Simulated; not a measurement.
# HfGeSe4Li2, PBEsol: a self-consistent calculation at fixed positions

Program: an electronic-structure code (development build), plane waves with its own PAW datasets. The cell is a known structure type with other elements put in, at an estimated volume, with no exact symmetry. It was generated, and needn't be a real material.

## Input

Lengths are in Å, energies in eV and positions fractional. Keys for the starting density, mixing and convergence are left out.

```yaml
crystal:
  lattice:
    - [-3.35178096, 3.34060757, 3.9445101]
    - [3.30577321, -3.32659661, 3.89346971]
    - [3.37201813, 3.34683277, -3.93259465]
  atoms:
    - { symbol: Hf, position: [0.985523, 0.956491, 0.97873] }
    - { symbol: Ge, position: [0.495258, 0.431921, 0.989426] }
    - { symbol: Se, position: [0.413846, 0.487412, 0.610508] }
    - { symbol: Se, position: [0.506028, 0.087766, 0.026759] }
    - { symbol: Se, position: [0.886659, 0.899779, 0.406379] }
    - { symbol: Se, position: [0.150348, 0.560879, 0.007032] }
    - { symbol: Li, position: [0.735059, 0.24957, 0.500743] }
    - { symbol: Li, position: [0.27095, 0.739046, 0.476647] }
kpoints:
  mp_grid: { grid: [4, 4, 4], shift: [0.0, 0.5, 0.0] }
magnetization:
  spin_polarized: false
scf:
  occupations: { method: cold, width: 0.0373 }
  lower_state_search: "off"
hamiltonian:
  pseudopotentials: { kind: paw }
  xc: pbesol
basis:
  ecutwfc: 420
```

## Result

- Free energy: -41957.2577 eV per cell, -5244.6572 eV per atom (its zero depends on the PAW datasets)
- Energy extrapolated to zero smearing: -41957.2576 eV per cell
- Valence electrons: 110
- k-points at the start of the run: 32
- Spin: not polarised

Electrons near each atom are the smooth valence density's integral over a sphere (radii in Å: Hf 1.40, Ge 1.40, Se 1.40, Li 1.40). The spheres may overlap, only waves up to 11 Å⁻¹ are summed, and the values aren't ionic charges.

| Atom | Electrons |
|---|---|
| Hf 1 | 23.55 |
| Ge 2 | 13.15 |
| Se 3 | 15.08 |
| Se 4 | 15.17 |
| Se 5 | 14.98 |
| Se 6 | 15.09 |
| Li 7 | 2.93 |
| Li 8 | 3.13 |

Long-wave Fourier components of the smooth valence density, as its integral over the cell times exp(-iG·r), in electrons:

| h k l | d, Å | Re | Im |
|---|---|---|---|
| 1 0 -1 | 5.112 | -3.38 | -1.89 |
| 1 0 0 | 5.096 | 2.37 | -7.14 |
| 0 1 -1 | 5.078 | 6.20 | 7.36 |
| 0 1 0 | 5.054 | 6.38 | 6.00 |
| 0 0 1 | 4.740 | 33.4 | 1.54 |
| 1 -1 0 | 4.711 | 29.6 | -0.49 |
| 1 1 -1 | 3.919 | -2.25 | 5.33 |
| 1 -1 1 | 3.344 | -9.11 | -6.06 |
| 1 -1 -1 | 3.339 | -3.61 | -17.4 |
| 2 0 -1 | 3.029 | 33.4 | -28.1 |
| 1 1 -2 | 3.029 | 22.0 | 29.2 |
| 1 1 0 | 3.012 | 28.2 | 44.2 |
| 0 2 -1 | 2.997 | 25.2 | -17.2 |
| 1 0 -2 | 2.805 | 16.1 | -27.1 |

This state isn't known to be the ground state.
